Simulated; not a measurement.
# Cl4K2Pd, r2SCAN +U with spin-orbit coupling: a self-consistent calculation at fixed positions

Program: an electronic-structure code (development build), plane waves with its own PAW datasets. The cell is strained, with displaced atoms. It was generated, and needn't be a real material.

## Input

Lengths are in Å, energies in eV and positions fractional. Keys for the starting density, mixing and convergence are left out.

```yaml
crystal:
  lattice:
    - [7.113981, 0.021142, 0.07441]
    - [0.021142, 7.193396, 0.023649]
    - [0.043207, 0.013732, 4.136127]
  atoms:
    - { symbol: Cl, position: [0.23936, 0.216039, 0.014844] }
    - { symbol: Cl, position: [0.79746, 0.22102, 0.942471] }
    - { symbol: Cl, position: [0.755157, 0.788777, 0.033649] }
    - { symbol: Cl, position: [0.232402, 0.751117, 0.008215] }
    - { symbol: K, position: [0.04347, 0.493729, 0.426203] }
    - { symbol: K, position: [0.455366, 0.983113, 0.517777] }
    - { symbol: Pd, position: [0.054241, 0.998066, 0.970885], spin: 1, spin_axis: [0.01045, 0.00332, 0.99994] }
kpoints:
  mp_grid: { grid: [3, 3, 4], shift: [0.5, 0.0, 0.0] }
magnetization:
  noncollinear: true
  spin_orbit: true
scf:
  occupations: { method: fermi_dirac }
hamiltonian:
  pseudopotentials: { kind: paw_fr }
  xc: r2scan
  hubbard:
    projectors: all-electron-ortho-atomic
    sites: [{ species: Pd, l: d, u_eff: 3.81 }]
basis:
  ecutwfc: 500
```

## Result

- Free energy: -14403.7727 eV per cell, -2057.6818 eV per atom (its zero depends on the PAW datasets)
- Energy extrapolated to zero smearing: -14403.7727 eV per cell
- Valence electrons: 64
- k-points at the start of the run: 36
- Spin: spinor wavefunctions, with every site's spin moment under 0.01 μB

Electrons near each atom are the smooth valence density's integral over a sphere (radii in Å: Cl 1.28, K 1.40, Pd 1.40). The spheres may overlap, only waves up to 11 Å⁻¹ are summed, and the values aren't ionic charges.

| Atom | Electrons |
|---|---|
| Cl 1 | 6.48 |
| Cl 2 | 6.19 |
| Cl 3 | 6.17 |
| Cl 4 | 6.37 |
| K 5 | 7.83 |
| K 6 | 7.83 |
| Pd 7 | 17.59 |

Eigenvalues of the Hubbard occupation matrices (spin and orbital together):

- Pd 7 4d: 0.55 0.55 0.98 0.98 0.99 0.99 0.99 0.99 0.99 0.99

Long-wave Fourier components of the smooth valence density, as the integral over the cell of the density times exp(-iG·r), in electrons:

| h k l | d, Å | Re | Im |
|---|---|---|---|
| 0 1 0 | 7.193 | 20.5 | 0.82 |
| 1 0 0 | 7.113 | 18.7 | -9.79 |
| 1 1 0 | 5.072 | 1.41 | -6.07 |
| 1 -1 0 | 5.043 | 1.19 | -2.04 |
| 0 0 1 | 4.135 | 21.0 | 0.41 |
| 1 0 1 | 3.608 | 13.8 | -2.33 |
| 0 2 0 | 3.597 | 8.21 | 0.72 |
| 0 1 1 | 3.595 | 17.0 | 5.58 |
| 0 1 -1 | 3.575 | 12.9 | -5.53 |
| 2 0 0 | 3.556 | 3.40 | -6.98 |
| 1 0 -1 | 3.543 | 15.4 | -1.21 |
| 1 1 1 | 3.236 | 22.8 | 3.09 |
| 1 2 0 | 3.217 | 8.24 | -7.33 |
| 1 -1 1 | 3.214 | 22.5 | -1.66 |

This state isn't known to be the ground state.
